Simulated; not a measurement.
# Eu2Ge2Cd2S8Si, PBEsol: a self-consistent calculation at fixed positions

Program: an electronic-structure code (development build), plane waves with its own PAW datasets. The cell is a crystal's, with a point defect. It was generated, and needn't be a real material.

## Input

Lengths are in Å, energies in eV and positions fractional. Keys for the starting density, mixing and convergence are left out.

```yaml
crystal:
  lattice:
    - [-10.190736, -0.073005, -0.087033]
    - [-0.008921, -5.292648, 3.221455]
    - [0.063442, 5.232231, 3.125859]
  atoms:
    - { symbol: Eu, position: [0.002876, 0.994574, 0.999647] }
    - { symbol: Eu, position: [0.501929, 0.010911, 0.992617] }
    - { symbol: Ge, position: [0.754268, 0.716893, 0.269792] }
    - { symbol: Ge, position: [0.242072, 0.341503, 0.755276] }
    - { symbol: Cd, position: [0.763924, 0.360594, 0.716348] }
    - { symbol: Cd, position: [0.24451, 0.675037, 0.368659] }
    - { symbol: S, position: [0.910316, 0.532435, 0.095256] }
    - { symbol: S, position: [0.087519, 0.083783, 0.50427] }
    - { symbol: S, position: [0.574148, 0.519526, 0.037329] }
    - { symbol: S, position: [0.414384, 0.098022, 0.557574] }
    - { symbol: S, position: [0.74127, 0.113902, 0.304584] }
    - { symbol: S, position: [0.225397, 0.26713, 0.063499] }
    - { symbol: S, position: [0.760754, 0.802598, 0.635451] }
    - { symbol: S, position: [0.243409, 0.702244, 0.842933] }
    - { symbol: Si, position: [0.920726, 0.609254, 0.436757] }
kpoints:
  mp_grid: { grid: [2, 4, 4], shift: [0.0, 0.0, 0.0] }
magnetization:
  spin_polarized: false
scf:
  occupations: { method: fermi_dirac }
  lower_state_search: "off"
hamiltonian:
  pseudopotentials: { kind: paw }
  xc: pbesol
basis:
  ecutwfc: 420
```

## Result

- Free energy: -49896.1113 eV per cell, -3326.4074 eV per atom (its zero depends on the PAW datasets)
- Energy extrapolated to zero smearing: -49895.1533 eV per cell
- Valence electrons: 154
- k-points at the start of the run: 20
- Spin: not polarised

Electrons near each atom are the smooth valence density's integral over a sphere (radii in Å: Eu 1.40, Ge 1.40, Cd 1.40, S 1.32, Si 1.40). The spheres may overlap, only waves up to 11 Å⁻¹ are summed, and the values aren't ionic charges.

| Atom | Electrons |
|---|---|
| Eu 1 | 14.73 |
| Eu 2 | 14.65 |
| Ge 3 | 14.11 |
| Ge 4 | 13.66 |
| Cd 5 | 18.91 |
| Cd 6 | 18.69 |
| S 7 | 5.99 |
| S 8 | 5.29 |
| S 9 | 5.28 |
| S 10 | 5.26 |
| S 11 | 5.43 |
| S 12 | 5.54 |
| S 13 | 5.71 |
| S 14 | 5.50 |
| Si 15 | 4.29 |

Long-wave Fourier components of the smooth valence density, as its integral over the cell times exp(-iG·r), in electrons:

| h k l | d, Å | Re | Im |
|---|---|---|---|
| 1 0 0 | 10.189 | 7.36 | 1.29 |
| 0 1 0 | 5.480 | -0.79 | 2.55 |
| 0 0 1 | 5.389 | 9.78 | 3.15 |
| 0 1 -1 | 5.261 | -19.2 | -3.09 |
| 2 0 0 | 5.094 | -38.3 | 1.26 |
| 1 -1 0 | 4.841 | -4.30 | -4.22 |
| 1 1 0 | 4.811 | -1.60 | 0.65 |
| 1 0 -1 | 4.808 | -3.80 | 4.53 |
| 1 0 1 | 4.721 | -2.58 | 0.32 |
| 1 1 -1 | 4.702 | -15.6 | -5.46 |
| 1 -1 1 | 4.648 | 16.8 | -4.98 |
| 2 -1 0 | 3.745 | 44.3 | 2.64 |
| 2 0 -1 | 3.744 | 36.7 | 1.56 |
| 2 1 0 | 3.717 | 42.1 | -8.46 |

This state isn't known to be the ground state.
